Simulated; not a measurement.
# Co4Se8, a composed functional: a self-consistent calculation at fixed positions

Program: an electronic-structure code (development build), plane waves with its own PAW datasets. The cell is a known structure type with other elements put in, at an estimated volume. It was generated, and needn't be a real material.

## Input

Lengths are in Å, energies in eV and positions fractional. Keys for the starting density, mixing and convergence are left out.

```yaml
crystal:
  lattice:
    - [5.70096, 0.0, 0.0]
    - [0.0, 5.822208, 0.0]
    - [0.0, 0.0, 7.634684]
  atoms:
    - { symbol: Co, position: [0.0, 0.0, 0.0] }
    - { symbol: Co, position: [0.5, 0.0, 0.5] }
    - { symbol: Co, position: [0.5, 0.5, 0.0] }
    - { symbol: Co, position: [0.0, 0.5, 0.5] }
    - { symbol: Se, position: [0.11125, 0.11799, 0.40573] }
    - { symbol: Se, position: [0.38875, 0.88201, 0.90573] }
    - { symbol: Se, position: [0.61125, 0.38201, 0.59427] }
    - { symbol: Se, position: [0.88875, 0.61799, 0.09427] }
    - { symbol: Se, position: [0.88875, 0.88201, 0.59427] }
    - { symbol: Se, position: [0.61125, 0.11799, 0.09427] }
    - { symbol: Se, position: [0.38875, 0.61799, 0.40573] }
    - { symbol: Se, position: [0.11125, 0.38201, 0.90573] }
kpoints:
  mp_grid: { grid: [3, 3, 3], shift: [0.0, 0.5, 0.0] }
magnetization:
  spin_polarized: false
scf:
  occupations: { method: fermi_dirac }
  lower_state_search: "off"
hamiltonian:
  pseudopotentials: { kind: paw }
  xc: { exchange: b88, correlation: lda }
basis:
  ecutwfc: 420
```

## Result

- Free energy: -64800.5330 eV per cell, -5400.0444 eV per atom (its zero depends on the PAW datasets)
- Energy extrapolated to zero smearing: -64800.3015 eV per cell
- Valence electrons: 196
- k-points at the start of the run: 8
- Spin: not polarised

Electrons near each atom are the smooth valence density's integral over a sphere (radii in Å: Co 1.39, Se 1.40). The spheres may overlap, only waves up to 11 Å⁻¹ are summed, and the values aren't ionic charges.

| Atom | Electrons |
|---|---|
| Co 1 | 16.55 |
| Co 2 | 16.55 |
| Co 3 | 16.55 |
| Co 4 | 16.55 |
| Se 5 | 15.09 |
| Se 6 | 15.09 |
| Se 7 | 15.09 |
| Se 8 | 15.09 |
| Se 9 | 15.09 |
| Se 10 | 15.09 |
| Se 11 | 15.09 |
| Se 12 | 15.09 |

Long-wave Fourier components of the smooth valence density, as the integral over the cell of the density times exp(-iG·r), in electrons:

| h k l | d, Å | Re | Im |
|---|---|---|---|
| 0 0 2 | 3.817 | 93.2 | 0.00 |
| 1 1 1 | 3.594 | 9.72 | 0.00 |
| 1 1 -1 | 3.594 | 9.72 | 0.00 |
| 1 -1 1 | 3.594 | 9.72 | 0.00 |
| 1 -1 -1 | 3.594 | 9.72 | 0.00 |
| 1 0 2 | 3.172 | 53.5 | 0.00 |
| 1 0 -2 | 3.172 | -53.5 | 0.00 |
| 0 2 0 | 2.911 | 57.3 | 0.00 |
| 2 0 0 | 2.850 | 63.7 | 0.00 |
| 1 1 2 | 2.785 | 39.7 | 0.00 |
| 1 1 -2 | 2.785 | -39.7 | 0.00 |
| 1 -1 2 | 2.785 | -39.7 | 0.00 |
| 1 -1 -2 | 2.785 | 39.7 | 0.00 |
| 0 2 1 | 2.720 | -45.3 | 0.00 |

This state isn't known to be the ground state. Spin polarisation was switched off, and a magnetic state may lie much lower.
